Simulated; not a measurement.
# Ti4Al2O10, r2SCAN: a self-consistent calculation at fixed positions

Program: an electronic-structure code (development build), plane waves with its own PAW datasets. The cell is a known structure type with other elements put in, at an estimated volume. It was generated, and needn't be a real material.

## Input

Lengths are in Å, energies in eV and positions fractional. Keys for the starting density, mixing and convergence are left out.

```yaml
crystal:
  lattice:
    - [0.0, 5.008827, 0.0]
    - [5.006685, -2.504413, 0.0]
    - [2.591773, 0.0, -6.54274]
  atoms:
    - { symbol: Ti, position: [0.631, 0.2594, 0.7804] }
    - { symbol: Ti, position: [0.3716, 0.7406, 0.7196] }
    - { symbol: Ti, position: [0.369, 0.7406, 0.2196] }
    - { symbol: Ti, position: [0.6284, 0.2594, 0.2804] }
    - { symbol: Al, position: [0.0, 0.0, 0.0] }
    - { symbol: Al, position: [0.0, 0.0, 0.5] }
    - { symbol: O, position: [0.029, 0.38, 0.344] }
    - { symbol: O, position: [0.649, 0.62, 0.156] }
    - { symbol: O, position: [0.971, 0.62, 0.656] }
    - { symbol: O, position: [0.351, 0.38, 0.844] }
    - { symbol: O, position: [0.261, 0.836, 0.944] }
    - { symbol: O, position: [0.425, 0.164, 0.556] }
    - { symbol: O, position: [0.739, 0.164, 0.056] }
    - { symbol: O, position: [0.575, 0.836, 0.444] }
    - { symbol: O, position: [0.805, 0.0, 0.75] }
    - { symbol: O, position: [0.195, 0.0, 0.25] }
kpoints:
  mp_grid: { grid: [4, 4, 3], shift: [0.0, 0.5, 0.5] }
magnetization:
  spin_polarized: false
scf:
  occupations: { method: fermi_dirac, width: 0.0171 }
  lower_state_search: "off"
hamiltonian:
  pseudopotentials: { kind: paw }
  xc: r2scan
basis:
  ecutwfc: 500
```

## Result

- Free energy: -16809.2578 eV per cell, -1050.5786 eV per atom (its zero depends on the PAW datasets)
- Energy extrapolated to zero smearing: -16809.2536 eV per cell
- Valence electrons: 114
- k-points at the start of the run: 16
- Spin: not polarised

Electrons near each atom are the smooth valence density's integral over a sphere (radii in Å: Ti 1.40, Al 1.40, O 0.95). The spheres may overlap, only waves up to 11 Å⁻¹ are summed, and the values aren't ionic charges.

| Atom | Electrons |
|---|---|
| Ti 1 | 11.90 |
| Ti 2 | 11.90 |
| Ti 3 | 11.90 |
| Ti 4 | 11.90 |
| Al 5 | 2.91 |
| Al 6 | 2.91 |
| O 7 | 5.83 |
| O 8 | 5.83 |
| O 9 | 5.83 |
| O 10 | 5.83 |
| O 11 | 5.84 |
| O 12 | 5.84 |
| O 13 | 5.84 |
| O 14 | 5.84 |
| O 15 | 5.82 |
| O 16 | 5.82 |

Long-wave Fourier components of the smooth valence density, as its integral over the cell times exp(-iG·r), in electrons:

| h k l | d, Å | Re | Im |
|---|---|---|---|
| 0 1 0 | 4.655 | 6.61 | 0.00 |
| 1 0 0 | 4.411 | -24.9 | 0.00 |
| 1 -1 0 | 4.411 | -24.9 | 0.00 |
| 1 0 1 | 3.995 | -0.49 | 0.00 |
| 1 -1 -1 | 3.995 | 0.49 | 0.00 |
| 1 0 -1 | 3.393 | -1.61 | 0.00 |
| 1 -1 1 | 3.393 | 1.61 | 0.00 |
| 0 1 2 | 3.311 | 18.9 | 0.00 |
| 0 0 2 | 3.271 | -29.5 | 0.00 |
| 1 0 2 | 2.879 | 11.1 | 0.00 |
| 1 -1 -2 | 2.879 | 11.1 | 0.00 |
| 1 1 1 | 2.765 | -1.83 | 0.00 |
| 1 -2 -1 | 2.765 | 1.83 | 0.00 |
| 1 1 0 | 2.638 | 14.7 | 0.00 |

This state isn't known to be the ground state.
